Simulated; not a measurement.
# NbCrF6, r2SCAN +U: a self-consistent calculation at fixed positions

Program: an electronic-structure code (development build), plane waves with its own PAW datasets. The cell is strained, with displaced atoms. It was generated, and needn't be a real material.

## Input

Lengths are in Å, energies in eV and positions fractional. Keys for the starting density, mixing and convergence are left out.

```yaml
crystal:
  lattice:
    - [-0.008302, 5.578183, 0.001785]
    - [5.614154, -0.008302, -0.01385]
    - [2.813492, 2.783578, -4.271276]
  atoms:
    - { symbol: Nb, position: [0.046999, 0.017309, 0.960121] }
    - { symbol: Cr, position: [0.533042, 0.538997, 0.93556] }
    - { symbol: F, position: [0.265561, 0.284547, 0.954359] }
    - { symbol: F, position: [0.283008, 0.751485, 0.996333] }
    - { symbol: F, position: [0.729682, 0.750485, 0.023516] }
    - { symbol: F, position: [0.769791, 0.240223, 0.021672] }
    - { symbol: F, position: [0.247736, 0.188485, 0.558577] }
    - { symbol: F, position: [0.782725, 0.739551, 0.482773] }
kpoints:
  mp_grid: { grid: [4, 4, 4], shift: [0.0, 0.5, 0.5] }
magnetization:
  spin_polarized: true
scf:
  occupations: { method: fermi_dirac }
hamiltonian:
  pseudopotentials: { kind: paw }
  xc: r2scan
  hubbard:
    projectors: all-electron-ortho-atomic
    sites: [{ species: Cr, l: d, u_eff: 3.81 }]
basis:
  ecutwfc: 500
```

## Result

- Free energy: -12809.4337 eV per cell, -1601.1792 eV per atom (its zero depends on the PAW datasets)
- Energy extrapolated to zero smearing: -12809.4303 eV per cell
- Valence electrons: 69
- k-points at the start of the run: 32
- Spin: collinear
- Total spin moment of the cell: about 3.0 μB

Electrons near each atom are the smooth valence density's integral over a sphere (radii in Å: Nb 1.40, Cr 1.40, F 0.96). The spheres may overlap, only waves up to 11 Å⁻¹ are summed, and the values aren't ionic charges. The spin moments are the program's own, from other spheres that don't overlap.

| Atom | Electrons | Spin moment, μB |
|---|---|---|
| Nb 1 | 12.19 | -0.34 |
| Cr 2 | 13.59 | 2.96 |
| F 3 | 6.83 | -0.03 |
| F 4 | 6.84 | -0.02 |
| F 5 | 6.78 | -0.02 |
| F 6 | 6.77 | -0.01 |
| F 7 | 6.86 | 0.02 |
| F 8 | 6.77 | 0.04 |

Eigenvalues of the Hubbard occupation matrices (spin up; spin down):

- Cr 2 3d: 0.13 0.96 0.98 0.98 0.98; 0.04 0.04 0.05 0.07 0.10

Long-wave Fourier components of the smooth valence density, as its integral over the cell times exp(-iG·r), in electrons:

| h k l | d, Å | Re | Im |
|---|---|---|---|
| 0 1 1 | 4.700 | -0.20 | -0.53 |
| 0 1 0 | 4.679 | -0.78 | 2.52 |
| 1 0 0 | 4.670 | -2.84 | -0.23 |
| 1 0 1 | 4.667 | 1.47 | -3.04 |
| 0 0 1 | 4.265 | 31.3 | 8.17 |
| 1 -1 0 | 3.963 | 30.6 | -1.12 |
| 1 1 1 | 3.951 | 30.9 | -3.86 |
| 1 -1 -1 | 2.909 | 3.82 | -1.99 |
| 1 1 2 | 2.903 | 4.34 | 2.06 |
| 1 -1 1 | 2.897 | 5.16 | 13.6 |
| 1 1 0 | 2.894 | 3.90 | -8.39 |
| 0 2 1 | 2.807 | 4.01 | 4.40 |
| 2 0 1 | 2.789 | 4.39 | -2.49 |
| 0 1 2 | 2.542 | -2.98 | -1.86 |

This state isn't known to be the ground state.
